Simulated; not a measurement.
# In2Au, a composed functional: a self-consistent calculation at fixed positions

Program: an electronic-structure code (development build), plane waves with its own PAW datasets. The cell is a crystal's, with a point defect. It was generated, and needn't be a real material.

## Input

Lengths are in Å, energies in eV and positions fractional. Keys for the starting density, mixing and convergence are left out.

```yaml
crystal:
  lattice:
    - [-0.071673, 3.154757, 3.191609]
    - [3.182311, -0.098593, 3.218529]
    - [3.139383, 3.138749, -0.055665]
  atoms:
    - { symbol: In, position: [0.981373, 0.003141, 0.992967] }
    - { symbol: Au, position: [0.276374, 0.237187, 0.245528] }
    - { symbol: In, position: [0.719814, 0.800211, 0.752862] }
kpoints:
  mp_grid: { grid: [5, 5, 5], shift: [0.0, 0.5, 0.0] }
magnetization:
  spin_polarized: false
scf:
  occupations: { method: fermi_dirac, width: 0.0621 }
  lower_state_search: "off"
hamiltonian:
  pseudopotentials: { kind: paw }
  xc: { exchange: { pbe: 0.53, rpbe: 0.47 }, correlation: lyp }
basis:
  ecutwfc: 420
```

## Result

- Free energy: -24337.0799 eV per cell, -8112.3600 eV per atom (its zero depends on the PAW datasets)
- Energy extrapolated to zero smearing: -24337.0727 eV per cell
- Valence electrons: 45
- k-points at the start of the run: 63
- Spin: not polarised

Electrons near each atom are the smooth valence density's integral over a sphere (radii in Å: In 1.40, Au 1.40). The spheres may overlap, only waves up to 11 Å⁻¹ are summed, and the values aren't ionic charges.

| Atom | Electrons |
|---|---|
| In 1 | 11.78 |
| Au 2 | 17.94 |
| In 3 | 11.62 |

Long-wave Fourier components of the smooth valence density, as its integral over the cell times exp(-iG·r), in electrons:

| h k l | d, Å | Re | Im |
|---|---|---|---|
| 0 1 0 | 3.769 | 12.9 | -5.46 |
| 1 0 0 | 3.728 | 4.90 | -3.81 |
| 0 0 1 | 3.702 | 9.40 | -4.46 |
| 1 1 1 | 3.617 | 8.16 | 6.10 |
| 1 1 0 | 3.232 | -12.4 | 2.87 |
| 0 1 1 | 3.195 | -11.8 | 1.45 |
| 1 0 1 | 3.194 | -12.2 | 1.64 |
| 0 1 -1 | 2.302 | 19.9 | -1.58 |
| 1 -1 0 | 2.301 | 19.1 | 1.40 |
| 1 0 -1 | 2.283 | 19.6 | -0.10 |
| 1 2 1 | 2.261 | 19.1 | -1.59 |
| 2 1 1 | 2.243 | 19.0 | -0.20 |
| 1 1 2 | 2.219 | 19.0 | -0.11 |
| 1 2 0 | 1.960 | 2.59 | 3.00 |

This state isn't known to be the ground state.
